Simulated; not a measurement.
# SeRb2, a composed functional: a self-consistent calculation at fixed positions

Program: an electronic-structure code (development build), plane waves with its own PAW datasets. The cell matches entry 1535077 of the Crystallography Open Database, at 1.010 times its volume per atom.

## Input

Lengths are in Å, energies in eV and positions fractional. Keys for the starting density, mixing and convergence are left out.

```yaml
crystal:
  lattice:
    - [0.0, 4.02263451, 4.02263451]
    - [4.02263451, 0.0, 4.02263451]
    - [4.02263451, 4.02263451, 0.0]
  atoms:
    - { symbol: Se, position: [0.0, 0.0, 0.0] }
    - { symbol: Rb, position: [0.25, 0.25, 0.25] }
    - { symbol: Rb, position: [0.75, 0.75, 0.75] }
kpoints:
  mp_grid: { grid: [4, 4, 4], shift: [0.0, 0.0, 0.0] }
magnetization:
  spin_polarized: false
scf:
  occupations: { method: fermi_dirac }
  lower_state_search: "off"
hamiltonian:
  pseudopotentials: { kind: paw }
  xc: { exchange: { pbe: 0.87, rpw86: 0.13 }, correlation: pbe }
basis:
  ecutwfc: 420
```

## Result

- Free energy: -12020.8530 eV per cell, -4006.9510 eV per atom (its zero depends on the PAW datasets)
- Energy extrapolated to zero smearing: -12020.8530 eV per cell
- Valence electrons: 34
- k-points at the start of the run: 8
- Spin: not polarised

Electrons near each atom are the smooth valence density's integral over a sphere (radii in Å: Se 1.40, Rb 1.40). The spheres may overlap, only waves up to 11 Å⁻¹ are summed, and the values aren't ionic charges.

| Atom | Electrons |
|---|---|
| Se 1 | 14.96 |
| Rb 2 | 7.45 |
| Rb 3 | 7.45 |

Long-wave Fourier components of the smooth valence density, as its integral over the cell times exp(-iG·r), in electrons:

| h k l | d, Å | Re | Im |
|---|---|---|---|
| 0 0 1 | 4.645 | 13.8 | 0.00 |
| 0 1 0 | 4.645 | 13.8 | 0.00 |
| 1 0 0 | 4.645 | 13.8 | 0.00 |
| 1 1 1 | 4.645 | 13.8 | 0.00 |
| 0 1 1 | 4.023 | 1.68 | 0.00 |
| 1 0 1 | 4.023 | 1.68 | 0.00 |
| 1 1 0 | 4.023 | 1.68 | 0.00 |
| 1 2 1 | 2.844 | 18.2 | 0.00 |
| 2 1 1 | 2.844 | 18.2 | 0.00 |
| 0 1 -1 | 2.844 | 18.2 | 0.00 |
| 1 0 -1 | 2.844 | 18.2 | 0.00 |
| 1 1 2 | 2.844 | 18.2 | 0.00 |
| 1 -1 0 | 2.844 | 18.2 | 0.00 |
| 0 1 2 | 2.426 | 9.17 | 0.00 |

This state isn't known to be the ground state.
